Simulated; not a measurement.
# Se8Rh4Ni2, PBE: a self-consistent calculation at fixed positions

Program: an electronic-structure code (development build), plane waves with its own PAW datasets. The cell is strained, with displaced atoms. It was generated, and needn't be a real material.

## Input

Lengths are in Å, energies in eV and positions fractional. Keys for the starting density, mixing and convergence are left out.

```yaml
crystal:
  lattice:
    - [0.002188, 7.361717, 0.00312]
    - [6.206503, -1.838583, 0.006434]
    - [3.000865, -0.001469, -5.575166]
  atoms:
    - { symbol: Se, position: [0.047166, 0.237633, 0.530101] }
    - { symbol: Se, position: [0.569063, 0.249415, 0.538301] }
    - { symbol: Se, position: [0.437155, 0.746396, 0.455291] }
    - { symbol: Se, position: [0.937217, 0.769398, 0.441366] }
    - { symbol: Se, position: [0.324527, 0.267291, 0.017978] }
    - { symbol: Se, position: [0.827116, 0.2793, 0.020346] }
    - { symbol: Se, position: [0.177474, 0.716687, 5.6e-05] }
    - { symbol: Se, position: [0.65797, 0.739971, 0.966514] }
    - { symbol: Rh, position: [0.378534, 0.476482, 0.291767] }
    - { symbol: Rh, position: [0.85388, 0.46736, 0.302697] }
    - { symbol: Rh, position: [0.154812, 0.554176, 0.710254] }
    - { symbol: Rh, position: [0.639714, 0.560184, 0.689198] }
    - { symbol: Ni, position: [0.996378, 0.013424, 0.982748] }
    - { symbol: Ni, position: [0.510557, 0.988227, 0.011815] }
kpoints:
  mp_grid: { grid: [3, 4, 3], shift: [0.5, 0.5, 0.5] }
magnetization:
  spin_polarized: false
scf:
  occupations: { method: fermi_dirac }
  lower_state_search: "off"
hamiltonian:
  pseudopotentials: { kind: paw }
  xc: pbe
basis:
  ecutwfc: 420
```

## Result

- Free energy: -81047.1746 eV per cell, -5789.0839 eV per atom (its zero depends on the PAW datasets)
- Energy extrapolated to zero smearing: -81047.0313 eV per cell
- Valence electrons: 232
- k-points at the start of the run: 18
- Spin: not polarised

Electrons near each atom are the smooth valence density's integral over a sphere (radii in Å: Se 1.40, Rh 1.40, Ni 1.38). The spheres may overlap, only waves up to 11 Å⁻¹ are summed, and the values aren't ionic charges.

| Atom | Electrons |
|---|---|
| Se 1 | 15.09 |
| Se 2 | 15.30 |
| Se 3 | 15.45 |
| Se 4 | 15.17 |
| Se 5 | 15.01 |
| Se 6 | 15.02 |
| Se 7 | 15.07 |
| Se 8 | 15.15 |
| Rh 9 | 16.54 |
| Rh 10 | 16.57 |
| Rh 11 | 16.40 |
| Rh 12 | 16.51 |
| Ni 13 | 17.52 |
| Ni 14 | 17.66 |

Long-wave Fourier components of the smooth valence density, as the integral over the cell of the density times exp(-iG·r), in electrons:

| h k l | d, Å | Re | Im |
|---|---|---|---|
| 1 0 0 | 6.979 | -3.53 | 3.09 |
| 0 0 1 | 5.579 | 16.6 | -3.04 |
| 0 1 0 | 5.469 | -28.7 | 4.87 |
| 0 1 1 | 5.379 | 33.2 | 1.00 |
| 1 -1 0 | 5.178 | 1.30 | 8.36 |
| 1 0 1 | 4.716 | -0.24 | -2.68 |
| 1 -1 -1 | 4.656 | 0.32 | 2.59 |
| 1 0 -1 | 4.070 | -0.35 | -4.08 |
| 1 1 1 | 3.951 | -5.41 | 1.07 |
| 1 1 0 | 3.763 | 6.22 | -3.15 |
| 2 0 0 | 3.490 | 28.0 | -0.38 |
| 2 -1 0 | 3.488 | 23.8 | -1.91 |
| 1 -1 1 | 3.284 | -6.83 | 8.42 |
| 0 1 -1 | 3.218 | 36.9 | -2.52 |

This state isn't known to be the ground state. Spin polarisation was switched off, and a magnetic state may lie much lower.
